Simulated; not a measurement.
# InSb, a composed functional +U: a self-consistent calculation at fixed positions

Program: an electronic-structure code (development build), plane waves with its own PAW datasets. The cell is strained, with displaced atoms. It was generated, and needn't be a real material.

## Input

Lengths are in Å, energies in eV and positions fractional. Keys for the starting density, mixing and convergence are left out.

```yaml
crystal:
  lattice:
    - [-0.038385, 3.233064, 3.174802]
    - [3.33989, -0.098663, 3.235081]
    - [3.183766, 3.137219, 0.057461]
  atoms:
    - { symbol: In, position: [0.017742, 0.016012, 0.958533] }
    - { symbol: Sb, position: [0.236381, 0.165342, 0.288578] }
kpoints:
  mp_grid: { grid: [5, 5, 5], shift: [0.0, 0.0, 0.0] }
magnetization:
  spin_polarized: false
scf:
  occupations: { method: tetrahedron }
  lower_state_search: "off"
hamiltonian:
  pseudopotentials: { kind: paw }
  xc: { exchange: { rpw86: 0.34, slater: 0.66 }, correlation: pbe }
  hubbard:
    projectors: all-electron-ortho-atomic
    sites: [{ species: In, l: d, u_eff: 8.75 }]
basis:
  ecutwfc: 420
```

## Result

- Free energy: -11848.8140 eV per cell, -5924.4070 eV per atom (its zero depends on the PAW datasets)
- Valence electrons: 28
- k-points at the start of the run: 63
- Spin: not polarised

Electrons near each atom are the smooth valence density's integral over a sphere (radii in Å: In 1.40, Sb 1.40). The spheres may overlap, only waves up to 11 Å⁻¹ are summed, and the values aren't ionic charges.

| Atom | Electrons |
|---|---|
| In 1 | 11.63 |
| Sb 2 | 13.30 |

Eigenvalues of the Hubbard occupation matrices (for one spin):

- In 1 4d: 1.00 1.00 1.00 1.00 1.00

Long-wave Fourier components of the smooth valence density, as its integral over the cell times exp(-iG·r), in electrons:

| h k l | d, Å | Re | Im |
|---|---|---|---|
| 0 1 0 | 3.848 | 14.4 | -10.0 |
| 1 0 0 | 3.754 | 9.74 | -11.4 |
| 1 1 1 | 3.699 | 5.01 | 10.1 |
| 0 0 1 | 3.611 | 5.94 | -7.72 |
| 0 1 1 | 3.275 | -1.15 | -1.43 |
| 1 0 1 | 3.230 | -1.39 | 2.66 |
| 1 1 0 | 3.175 | 0.14 | -7.04 |
| 1 -1 0 | 2.372 | 12.4 | -3.10 |
| 1 2 1 | 2.322 | 10.1 | 5.12 |
| 2 1 1 | 2.265 | 11.6 | 2.61 |
| 0 1 -1 | 2.263 | 10.1 | 2.68 |
| 1 0 -1 | 2.239 | 11.4 | 0.10 |
| 1 1 2 | 2.234 | 11.7 | 2.53 |
| 0 2 1 | 2.021 | 0.49 | 4.25 |

This state isn't known to be the ground state.
